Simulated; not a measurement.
# GaMn3N, PBE0: a self-consistent calculation at fixed positions

Program: an electronic-structure code (development build), plane waves with its own PAW datasets. The cell is a known structure type with other elements put in, at an estimated volume. It was generated, and needn't be a real material.

## Input

Lengths are in Å, energies in eV and positions fractional. Keys for the starting density, mixing and convergence are left out.

```yaml
crystal:
  lattice:
    - [3.93086455, 0.0, 0.0]
    - [0.0, 3.93086455, 0.0]
    - [0.0, 0.0, 3.93086455]
  atoms:
    - { symbol: Ga, position: [0.0, 0.0, 0.0] }
    - { symbol: Mn, position: [0.0, 0.5, 0.5], spin: 4.5 }
    - { symbol: Mn, position: [0.5, 0.0, 0.5], spin: 4.5 }
    - { symbol: Mn, position: [0.5, 0.5, 0.0], spin: 4.5 }
    - { symbol: "N", position: [0.5, 0.5, 0.5] }
kpoints:
  mp_grid: { grid: [5, 5, 5], shift: [0, 0, 0] }
magnetization:
  spin_polarized: true
scf:
  occupations: { method: fermi_dirac }
hamiltonian:
  pseudopotentials: { kind: paw }
  xc: pbe0
basis:
  ecutwfc: 420
```

## Result

- Free energy: -15863.1286 eV per cell, -3172.6257 eV per atom (its zero depends on the PAW datasets)
- Energy extrapolated to zero smearing: -15863.1198 eV per cell
- Valence electrons: 63
- k-points at the start of the run: 10
- Spin: collinear
- Total spin moment of the cell: about 3.7 μB

Electrons near each atom are the smooth valence density's integral over a sphere (radii in Å: Ga 1.40, Mn 1.40, N 1.02). The spheres may overlap, only waves up to 11 Å⁻¹ are summed, and the values aren't ionic charges. The spin moments are the program's own, from other spheres that don't overlap.

| Atom | Electrons | Spin moment, μB |
|---|---|---|
| Ga 1 | 12.24 | -0.10 |
| Mn 2 | 14.81 | -3.39 |
| Mn 3 | 14.79 | 3.39 |
| Mn 4 | 14.79 | 3.39 |
| N 5 | 5.25 | -0.04 |

Long-wave Fourier components of the smooth valence density, as its integral over the cell times exp(-iG·r), in electrons:

| h k l | d, Å | Re | Im |
|---|---|---|---|
| 0 0 1 | 3.931 | -5.50 | 0.00 |
| 0 1 0 | 3.931 | -5.50 | 0.00 |
| 1 0 0 | 3.931 | -5.43 | 0.00 |
| 0 1 1 | 2.780 | 2.00 | 0.00 |
| 0 1 -1 | 2.780 | 2.00 | 0.00 |
| 1 0 1 | 2.780 | 2.03 | 0.00 |
| 1 0 -1 | 2.780 | 2.03 | 0.00 |
| 1 1 0 | 2.780 | 2.03 | 0.00 |
| 1 -1 0 | 2.780 | 2.03 | 0.00 |
| 1 1 1 | 2.269 | 30.4 | 0.00 |
| 1 1 -1 | 2.269 | 30.4 | 0.00 |
| 1 -1 1 | 2.269 | 30.4 | 0.00 |
| 1 -1 -1 | 2.269 | 30.4 | 0.00 |
| 0 0 2 | 1.965 | 31.1 | 0.00 |

This state isn't known to be the ground state.
